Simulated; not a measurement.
# TbAg, PBE: a self-consistent calculation at fixed positions

Program: an electronic-structure code (development build), plane waves with its own PAW datasets. The cell matches entry 1509555 of the Crystallography Open Database, at 0.981 times its volume per atom.

## Input

Lengths are in Å, energies in eV and positions fractional. Keys for the starting density, mixing and convergence are left out.

```yaml
crystal:
  lattice:
    - [3.58907, 0.0, 0.0]
    - [0.0, 3.58907, 0.0]
    - [0.0, 0.0, 3.602981]
  atoms:
    - { symbol: Tb, position: [0.5, 0.5, 0.5] }
    - { symbol: Ag, position: [0.0, 0.0, 0.0] }
kpoints:
  mp_grid: { grid: [5, 5, 5], shift: [0.0, 0.0, 0.5] }
magnetization:
  spin_polarized: false
scf:
  occupations: { method: fermi_dirac }
  lower_state_search: "off"
hamiltonian:
  pseudopotentials: { kind: paw }
  xc: pbe
basis:
  ecutwfc: 420
```

## Result

- Free energy: -17529.9232 eV per cell, -8764.9616 eV per atom (its zero depends on the PAW datasets)
- Energy extrapolated to zero smearing: -17529.5078 eV per cell
- Valence electrons: 38
- k-points at the start of the run: 18
- Spin: not polarised

Electrons near each atom are the smooth valence density's integral over a sphere (radii in Å: Tb 1.40, Ag 1.40). The spheres may overlap, only waves up to 11 Å⁻¹ are summed, and the values aren't ionic charges.

| Atom | Electrons |
|---|---|
| Tb 1 | 16.89 |
| Ag 2 | 18.16 |

Long-wave Fourier components of the smooth valence density, as the integral over the cell of the density times exp(-iG·r), in electrons:

| h k l | d, Å | Re | Im |
|---|---|---|---|
| 0 0 1 | 3.603 | 1.04 | 0.00 |
| 0 1 0 | 3.589 | 1.03 | 0.00 |
| 1 0 0 | 3.589 | 1.03 | 0.00 |
| 0 1 1 | 2.543 | 21.1 | 0.00 |
| 0 1 -1 | 2.543 | 21.1 | 0.00 |
| 1 0 1 | 2.543 | 21.1 | 0.00 |
| 1 0 -1 | 2.543 | 21.1 | 0.00 |
| 1 1 0 | 2.538 | 21.1 | 0.00 |
| 1 -1 0 | 2.538 | 21.1 | 0.00 |
| 1 1 1 | 2.075 | 0.48 | 0.00 |
| 1 1 -1 | 2.075 | 0.48 | 0.00 |
| 1 -1 1 | 2.075 | 0.48 | 0.00 |
| 1 -1 -1 | 2.075 | 0.48 | 0.00 |
| 0 0 2 | 1.802 | 13.7 | 0.00 |

This state isn't known to be the ground state. Spin polarisation was switched off, and a magnetic state may lie much lower.
